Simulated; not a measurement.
# Gd2Si2Eu2, HSE06: a self-consistent calculation at fixed positions

Program: an electronic-structure code (development build), plane waves with its own PAW datasets. The cell is a known structure type with other elements put in, then strained and with its atoms displaced. It was generated, and needn't be a real material.

## Input

Lengths are in Å, energies in eV and positions fractional. Keys for the starting density, mixing and convergence are left out.

```yaml
crystal:
  lattice:
    - [-0.01916, 4.569915, 0.004821]
    - [4.55239, -0.01916, 0.047664]
    - [2.175934, 2.266205, -8.675774]
  atoms:
    - { symbol: Gd, position: [0.337088, 0.352717, 0.345777], spin: 7.0 }
    - { symbol: Gd, position: [0.632065, 0.671764, 0.655927], spin: 7.0 }
    - { symbol: Si, position: [0.100472, 0.136292, 0.749307] }
    - { symbol: Si, position: [0.833245, 0.867125, 0.250021] }
    - { symbol: Eu, position: [0.999527, 0.486532, 0.996898], spin: 7.0 }
    - { symbol: Eu, position: [0.511188, 0.984959, 0.993914], spin: 7.0 }
kpoints:
  mp_grid: { grid: [2, 2, 1], shift: [0, 0, 0] }
magnetization:
  spin_polarized: true
scf:
  occupations: { method: fermi_dirac }
hamiltonian:
  pseudopotentials: { kind: paw }
  xc: hse06
basis:
  ecutwfc: 420
```

## Result

The hybrid ran on the mesh above. Its free energy and density were then corrected to a 4×4×2 mesh, by adding the change that a PBE run showed between the two meshes.

- Free energy: -37481.4346 eV per cell, -6246.9058 eV per atom (its zero depends on the PAW datasets)
- Valence electrons: 78
- k-points at the start of the run: 4
- Spin: collinear
- Total spin moment of the cell: about 29.4 μB

Electrons near each atom are the smooth valence density's integral over a sphere (radii in Å: Gd 1.40, Si 1.40, Eu 1.40). The spheres may overlap, only waves up to 11 Å⁻¹ are summed, and the values aren't ionic charges. The spin moments are the program's own, from other spheres that don't overlap.

| Atom | Electrons | Spin moment, μB |
|---|---|---|
| Gd 1 | 15.48 | 7.26 |
| Gd 2 | 15.48 | 7.34 |
| Si 3 | 3.15 | -0.25 |
| Si 4 | 3.13 | -0.25 |
| Eu 5 | 14.96 | 6.95 |
| Eu 6 | 14.96 | 6.95 |

Long-wave Fourier components of the smooth valence density, as its integral over the cell times exp(-iG·r), in electrons:

| h k l | d, Å | Re | Im |
|---|---|---|---|
| 0 0 1 | 8.701 | 12.7 | 1.00 |
| 0 1 0 | 4.426 | -11.2 | 1.20 |
| 1 0 0 | 4.422 | -12.9 | 0.07 |
| 1 0 1 | 4.418 | -5.18 | 0.68 |
| 0 1 1 | 4.381 | -6.99 | 1.19 |
| 0 0 2 | 4.350 | 10.5 | 1.55 |
| 0 1 -1 | 3.618 | 21.0 | -1.77 |
| 1 0 -1 | 3.594 | 21.0 | 2.89 |
| 1 0 2 | 3.586 | 20.4 | 1.86 |
| 0 1 2 | 3.545 | 20.6 | -1.49 |
| 1 -1 0 | 3.239 | 3.56 | 6.92 |
| 1 1 1 | 3.211 | 3.11 | -0.91 |
| 1 -1 1 | 3.048 | -32.5 | -0.30 |
| 1 1 0 | 3.029 | -27.2 | -1.33 |

This state isn't known to be the ground state.
